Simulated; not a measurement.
# Eu4Ga4Sn4, r2SCAN: a self-consistent calculation at fixed positions

Program: an electronic-structure code (development build), plane waves with its own PAW datasets. The cell matches entry 4339610 of the Crystallography Open Database, at 1.048 times its volume per atom.

## Input

Lengths are in Å, energies in eV and positions fractional. Keys for the starting density, mixing and convergence are left out.

```yaml
crystal:
  lattice:
    - [4.59476329, 0.0, 0.0]
    - [-2.29738165, 3.97918302, 0.0]
    - [0.0, 0.0, 18.34838281]
  atoms:
    - { symbol: Eu, position: [0.0, 0.0, 0.0] }
    - { symbol: Eu, position: [0.0, 0.0, 0.5] }
    - { symbol: Eu, position: [0.0, 0.0, 0.25] }
    - { symbol: Eu, position: [0.0, 0.0, 0.75] }
    - { symbol: Ga, position: [0.6667, 0.3333, 0.16205] }
    - { symbol: Ga, position: [0.3334, 0.6667, 0.66205] }
    - { symbol: Ga, position: [0.6667, 0.3333, 0.33795] }
    - { symbol: Ga, position: [0.3333, 0.6666, 0.83795] }
    - { symbol: Sn, position: [0.3333, 0.6667, 0.11684] }
    - { symbol: Sn, position: [0.6666, 0.3333, 0.61684] }
    - { symbol: Sn, position: [0.3333, 0.6667, 0.38316] }
    - { symbol: Sn, position: [0.6667, 0.3334, 0.88316] }
kpoints:
  mp_grid: { grid: [5, 5, 1], shift: [0.0, 0.0, 0.5] }
magnetization:
  spin_polarized: false
scf:
  occupations: { method: gaussian, width: 0.1574 }
  lower_state_search: standard
hamiltonian:
  pseudopotentials: { kind: paw }
  xc: r2scan
basis:
  ecutwfc: 500
```

## Result

- Free energy: -74414.0766 eV per cell, -6201.1730 eV per atom (its zero depends on the PAW datasets)
- Energy extrapolated to zero smearing: -74413.9255 eV per cell
- Valence electrons: 176
- k-points at the start of the run: 9
- Spin: not polarised

Electrons near each atom are the smooth valence density's integral over a sphere (radii in Å: Eu 1.40, Ga 1.40, Sn 1.40). The spheres may overlap, only waves up to 11 Å⁻¹ are summed, and the values aren't ionic charges.

| Atom | Electrons |
|---|---|
| Eu 1 | 14.64 |
| Eu 2 | 14.64 |
| Eu 3 | 14.76 |
| Eu 4 | 14.76 |
| Ga 5 | 11.98 |
| Ga 6 | 11.98 |
| Ga 7 | 11.98 |
| Ga 8 | 11.98 |
| Sn 9 | 12.31 |
| Sn 10 | 12.31 |
| Sn 11 | 12.31 |
| Sn 12 | 12.31 |

Long-wave Fourier components of the smooth valence density, as its integral over the cell times exp(-iG·r), in electrons:

| h k l | d, Å | Re | Im |
|---|---|---|---|
| 0 0 2 | 9.174 | -17.0 | 0.00 |
| 0 0 4 | 4.587 | -17.1 | 0.00 |
| 1 0 0 | 3.979 | 6.25 | 0.00 |
| 0 1 0 | 3.979 | 6.25 | 0.00 |
| 1 -1 0 | 3.979 | 6.22 | 0.00 |
| 1 0 1 | 3.889 | 7.36 | -0.01 |
| 1 0 -1 | 3.889 | -7.35 | 0.01 |
| 0 1 1 | 3.889 | -7.36 | -0.01 |
| 0 1 -1 | 3.889 | 7.35 | 0.01 |
| 1 -1 1 | 3.889 | -7.39 | 0.02 |
| 1 -1 -1 | 3.889 | 7.39 | -0.02 |
| 1 0 2 | 3.651 | 6.99 | 0.01 |
| 1 0 -2 | 3.651 | 6.99 | -0.01 |
| 0 1 2 | 3.651 | 6.99 | -0.01 |

This state isn't known to be the ground state.
